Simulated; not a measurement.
# BiEuF6, a composed functional: a self-consistent calculation at fixed positions

Program: an electronic-structure code (development build), plane waves with its own PAW datasets. The cell is a known structure type with other elements put in, then strained and with its atoms displaced. It was generated, and needn't be a real material.

## Input

Lengths are in Å, energies in eV and positions fractional. Keys for the starting density, mixing and convergence are left out.

```yaml
crystal:
  lattice:
    - [5.78736, 0.020307, 0.095274]
    - [-2.876094, 5.107423, -0.068685]
    - [0.076324, -3.434175, 5.342058]
  atoms:
    - { symbol: Bi, position: [0.995032, 0.003314, 0.002143] }
    - { symbol: Eu, position: [0.507608, 0.007733, 0.504557] }
    - { symbol: F, position: [0.398387, 0.213281, 0.244512] }
    - { symbol: F, position: [0.026217, 0.424489, 0.240721] }
    - { symbol: F, position: [0.810289, 0.832357, 0.241277] }
    - { symbol: F, position: [0.604111, 0.787774, 0.756422] }
    - { symbol: F, position: [0.970285, 0.570687, 0.749387] }
    - { symbol: F, position: [0.188365, 0.159109, 0.758815] }
kpoints:
  mp_grid: { grid: [4, 4, 4], shift: [0.0, 0.0, 0.5] }
magnetization:
  spin_polarized: false
scf:
  occupations: { method: methfessel_paxton, width: 0.0132 }
  lower_state_search: standard
hamiltonian:
  pseudopotentials: { kind: paw }
  xc: { exchange: r2scan, correlation: pbe }
basis:
  ecutwfc: 500
```

## Result

- Free energy: -26044.9494 eV per cell, -3255.6187 eV per atom (its zero depends on the PAW datasets)
- Energy extrapolated to zero smearing: -26044.9494 eV per cell
- Valence electrons: 74
- k-points at the start of the run: 32
- Spin: not polarised

Electrons near each atom are the smooth valence density's integral over a sphere (radii in Å: Bi 1.40, Eu 1.40, F 0.96). The spheres may overlap, only waves up to 11 Å⁻¹ are summed, and the values aren't ionic charges.

| Atom | Electrons |
|---|---|
| Bi 1 | 12.77 |
| Eu 2 | 14.27 |
| F 3 | 6.71 |
| F 4 | 6.74 |
| F 5 | 6.72 |
| F 6 | 6.73 |
| F 7 | 6.73 |
| F 8 | 6.72 |

Long-wave Fourier components of the smooth valence density, as its integral over the cell times exp(-iG·r), in electrons:

| h k l | d, Å | Re | Im |
|---|---|---|---|
| 0 0 1 | 5.326 | -0.17 | 0.23 |
| 0 1 -1 | 4.886 | 5.85 | -0.19 |
| 1 0 0 | 4.851 | 5.65 | 1.19 |
| 1 -1 0 | 4.745 | 5.91 | 0.25 |
| 1 -1 1 | 4.315 | 20.8 | 0.26 |
| 0 1 0 | 4.293 | 20.4 | -0.81 |
| 1 0 -1 | 4.223 | 20.3 | 0.06 |
| 1 0 1 | 3.171 | 20.2 | -0.57 |
| 0 1 -2 | 3.162 | 20.0 | -0.54 |
| 1 -1 -1 | 3.077 | 20.2 | 1.08 |
| 1 1 -1 | 2.948 | 3.48 | -0.68 |
| 1 -2 1 | 2.929 | 1.88 | 0.91 |
| 2 -1 0 | 2.892 | 2.25 | 0.21 |
| 1 -1 2 | 2.737 | -8.04 | 1.48 |

This state isn't known to be the ground state.
